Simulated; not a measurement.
# Sn2Se6Li3Tb, PBEsol: a self-consistent calculation at fixed positions

Program: an electronic-structure code (development build), plane waves with its own PAW datasets. The cell is a crystal's, with a point defect. It was generated, and needn't be a real material.

## Input

Lengths are in Å, energies in eV and positions fractional. Keys for the starting density, mixing and convergence are left out.

```yaml
crystal:
  lattice:
    - [0.04397, 7.545348, -0.019693]
    - [6.36411, -3.734511, 0.002581]
    - [4.084367, 0.04255, -6.778707]
  atoms:
    - { symbol: Sn, position: [0.15746, 0.476934, 0.85066] }
    - { symbol: Sn, position: [0.31856, 0.489426, 0.346905] }
    - { symbol: Se, position: [0.177954, 0.211552, 0.718984] }
    - { symbol: Se, position: [0.019977, 0.195833, 0.229026] }
    - { symbol: Se, position: [0.550801, 0.883884, 0.70692] }
    - { symbol: Se, position: [0.324789, 0.852928, 0.219522] }
    - { symbol: Se, position: [0.865605, 0.533799, 0.741311] }
    - { symbol: Se, position: [0.696388, 0.544499, 0.242787] }
    - { symbol: Li, position: [0.500418, 0.13061, 0.834108] }
    - { symbol: Tb, position: [0.634082, 0.119707, 0.341077] }
    - { symbol: Li, position: [0.802901, 0.753397, 0.89439] }
    - { symbol: Li, position: [0.967859, 0.751187, 0.389964] }
kpoints:
  mp_grid: { grid: [3, 4, 3], shift: [0.0, 0.5, 0.0] }
magnetization:
  spin_polarized: false
scf:
  occupations: { method: gaussian, width: 0.0149 }
  lower_state_search: "off"
hamiltonian:
  pseudopotentials: { kind: paw }
  xc: pbesol
basis:
  ecutwfc: 420
```

## Result

- Free energy: -54894.7729 eV per cell, -4574.5644 eV per atom (its zero depends on the PAW datasets)
- Energy extrapolated to zero smearing: -54894.7599 eV per cell
- Valence electrons: 152
- k-points at the start of the run: 18
- Spin: not polarised

Electrons near each atom are the smooth valence density's integral over a sphere (radii in Å: Sn 1.40, Se 1.40, Li 1.40, Tb 1.40). The spheres may overlap, only waves up to 11 Å⁻¹ are summed, and the values aren't ionic charges.

| Atom | Electrons |
|---|---|
| Sn 1 | 12.27 |
| Sn 2 | 12.32 |
| Se 3 | 15.02 |
| Se 4 | 15.07 |
| Se 5 | 15.14 |
| Se 6 | 15.20 |
| Se 7 | 15.06 |
| Se 8 | 15.10 |
| Li 9 | 2.60 |
| Tb 10 | 17.09 |
| Li 11 | 2.73 |
| Li 12 | 2.80 |

Long-wave Fourier components of the smooth valence density, as its integral over the cell times exp(-iG·r), in electrons:

| h k l | d, Å | Re | Im |
|---|---|---|---|
| 0 0 1 | 6.774 | -9.73 | -12.5 |
| 1 0 0 | 6.231 | -3.40 | -4.18 |
| 1 -1 0 | 6.188 | -14.1 | 19.2 |
| 0 1 1 | 6.048 | -10.7 | -2.88 |
| 1 0 1 | 5.473 | 16.9 | 8.33 |
| 0 1 0 | 5.466 | -9.77 | -9.54 |
| 1 -1 -1 | 5.411 | 3.68 | -6.08 |
| 1 -1 1 | 4.027 | -0.90 | 0.94 |
| 1 0 -1 | 4.025 | 6.33 | -17.9 |
| 0 1 2 | 3.929 | 12.7 | -9.07 |
| 2 -1 0 | 3.772 | 54.2 | -10.6 |
| 1 1 1 | 3.726 | -3.91 | -58.5 |
| 1 -2 -1 | 3.688 | 21.2 | -51.3 |
| 0 1 -1 | 3.467 | -2.59 | 10.5 |

This state isn't known to be the ground state.
